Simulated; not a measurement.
# YO6Ba2Nb, r2SCAN: a self-consistent calculation at fixed positions

Program: an electronic-structure code (development build), plane waves with its own PAW datasets. The cell is strained, with displaced atoms. It was generated, and needn't be a real material.

## Input

Lengths are in Å, energies in eV and positions fractional. Keys for the starting density, mixing and convergence are left out.

```yaml
crystal:
  lattice:
    - [-0.051599, 4.305322, 4.302653]
    - [4.297015, -0.064689, 4.315744]
    - [4.270664, 4.292061, -0.038339]
  atoms:
    - { symbol: "Y", position: [0.993124, 0.99779, 0.989185] }
    - { symbol: O, position: [0.745765, 0.268215, 0.257388] }
    - { symbol: O, position: [0.24955, 0.727596, 0.274292] }
    - { symbol: O, position: [0.275095, 0.75148, 0.722312] }
    - { symbol: O, position: [0.73576, 0.270932, 0.740135] }
    - { symbol: O, position: [0.280441, 0.265307, 0.723629] }
    - { symbol: O, position: [0.739852, 0.73845, 0.256654] }
    - { symbol: Ba, position: [0.24292, 0.261562, 0.260196] }
    - { symbol: Ba, position: [0.754508, 0.747147, 0.732614] }
    - { symbol: Nb, position: [0.501332, 0.484329, 0.50918] }
kpoints:
  mp_grid: { grid: [4, 4, 4], shift: [0.5, 0.0, 0.5] }
magnetization:
  spin_polarized: false
scf:
  occupations: { method: fermi_dirac }
  lower_state_search: "off"
hamiltonian:
  pseudopotentials: { kind: paw }
  xc: r2scan
basis:
  ecutwfc: 500
```

## Result

- Free energy: -23781.5979 eV per cell, -2378.1598 eV per atom (its zero depends on the PAW datasets)
- Energy extrapolated to zero smearing: -23781.5979 eV per cell
- Valence electrons: 80
- k-points at the start of the run: 32
- Spin: not polarised

Electrons near each atom are the smooth valence density's integral over a sphere (radii in Å: Y 1.40, O 0.95, Ba 1.40, Nb 1.40). The spheres may overlap, only waves up to 11 Å⁻¹ are summed, and the values aren't ionic charges.

| Atom | Electrons |
|---|---|
| Y 1 | 9.02 |
| O 2 | 5.70 |
| O 3 | 5.68 |
| O 4 | 5.71 |
| O 5 | 5.74 |
| O 6 | 5.75 |
| O 7 | 5.69 |
| Ba 8 | 7.32 |
| Ba 9 | 7.32 |
| Nb 10 | 11.70 |

Long-wave Fourier components of the smooth valence density, as the integral over the cell of the density times exp(-iG·r), in electrons:

| h k l | d, Å | Re | Im |
|---|---|---|---|
| 0 1 0 | 5.032 | -5.32 | -0.66 |
| 1 0 0 | 5.012 | -4.20 | 0.57 |
| 0 0 1 | 4.991 | -6.42 | 0.86 |
| 1 1 1 | 4.932 | -2.70 | 0.76 |
| 1 0 1 | 4.330 | 15.7 | -0.17 |
| 1 1 0 | 4.328 | 15.8 | 1.42 |
| 0 1 1 | 4.309 | 15.8 | 1.09 |
| 1 -1 0 | 3.083 | 10.1 | -1.15 |
| 0 1 -1 | 3.080 | 10.3 | -0.53 |
| 1 0 -1 | 3.063 | 10.3 | 3.28 |
| 1 2 1 | 3.045 | 9.85 | 2.96 |
| 2 1 1 | 3.043 | 9.90 | 0.18 |
| 1 1 2 | 3.027 | 9.66 | 1.86 |
| 1 -1 1 | 2.630 | 0.45 | 1.34 |

This state isn't known to be the ground state.
